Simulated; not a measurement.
# Cd2Pd2S4Cs2, PBE: a self-consistent calculation at fixed positions

Program: an electronic-structure code (development build), plane waves with its own PAW datasets. The cell is a known structure type with other elements put in, then strained and with its atoms displaced. It was generated, and needn't be a real material.

## Input

Lengths are in Å, energies in eV and positions fractional. Keys for the starting density, mixing and convergence are left out.

```yaml
crystal:
  lattice:
    - [6.258566, -0.02236, 0.046924]
    - [3.153151, -6.715625, -0.012193]
    - [-0.043029, -0.030629, -5.793439]
  atoms:
    - { symbol: Cd, position: [0.754258, 0.99013, 0.509613] }
    - { symbol: Cd, position: [0.23816, 0.011818, 0.507719] }
    - { symbol: Pd, position: [0.494481, 0.002856, 0.004636] }
    - { symbol: Pd, position: [0.989223, 0.999749, 0.000747] }
    - { symbol: S, position: [0.6093, 0.77882, 0.708402] }
    - { symbol: S, position: [0.889547, 0.220383, 0.690866] }
    - { symbol: S, position: [0.39174, 0.212346, 0.28269] }
    - { symbol: S, position: [0.109109, 0.780293, 0.287057] }
    - { symbol: Cs, position: [0.249033, 0.502465, 0.777911] }
    - { symbol: Cs, position: [0.760212, 0.490567, 0.226187] }
kpoints:
  mp_grid: { grid: [3, 3, 3], shift: [0.5, 0.5, 0.5] }
magnetization:
  spin_polarized: false
scf:
  occupations: { method: fermi_dirac }
  lower_state_search: "off"
hamiltonian:
  pseudopotentials: { kind: paw }
  xc: pbe
basis:
  ecutwfc: 420
```

## Result

- Free energy: -45409.6862 eV per cell, -4540.9686 eV per atom (its zero depends on the PAW datasets)
- Energy extrapolated to zero smearing: -45409.6232 eV per cell
- Valence electrons: 118
- k-points at the start of the run: 14
- Spin: not polarised

Electrons near each atom are the smooth valence density's integral over a sphere (radii in Å: Cd 1.40, Pd 1.40, S 1.32, Cs 1.40). The spheres may overlap, only waves up to 11 Å⁻¹ are summed, and the values aren't ionic charges.

| Atom | Electrons |
|---|---|
| Cd 1 | 18.96 |
| Cd 2 | 18.99 |
| Pd 3 | 17.44 |
| Pd 4 | 17.37 |
| S 5 | 5.48 |
| S 6 | 5.52 |
| S 7 | 5.57 |
| S 8 | 5.51 |
| Cs 9 | 6.70 |
| Cs 10 | 6.70 |

Long-wave Fourier components of the smooth valence density, as its integral over the cell times exp(-iG·r), in electrons:

| h k l | d, Å | Re | Im |
|---|---|---|---|
| 0 1 0 | 6.704 | 59.2 | -0.73 |
| 0 0 1 | 5.793 | -6.64 | 1.08 |
| 1 1 0 | 5.686 | -0.70 | 0.65 |
| 1 0 0 | 5.655 | 2.16 | 0.62 |
| 0 1 1 | 4.407 | -6.42 | 1.26 |
| 0 1 -1 | 4.360 | -5.36 | -0.78 |
| 1 0 -1 | 4.083 | -1.58 | -0.23 |
| 1 1 -1 | 4.077 | 0.19 | 0.97 |
| 1 1 1 | 4.040 | 0.11 | 1.79 |
| 1 0 1 | 4.011 | -2.32 | -0.10 |
| 1 2 0 | 3.650 | -3.16 | 1.09 |
| 1 -1 0 | 3.625 | 2.79 | 0.20 |
| 0 2 0 | 3.352 | 49.2 | -0.75 |
| 2 1 0 | 3.129 | 14.1 | 1.04 |

This state isn't known to be the ground state.
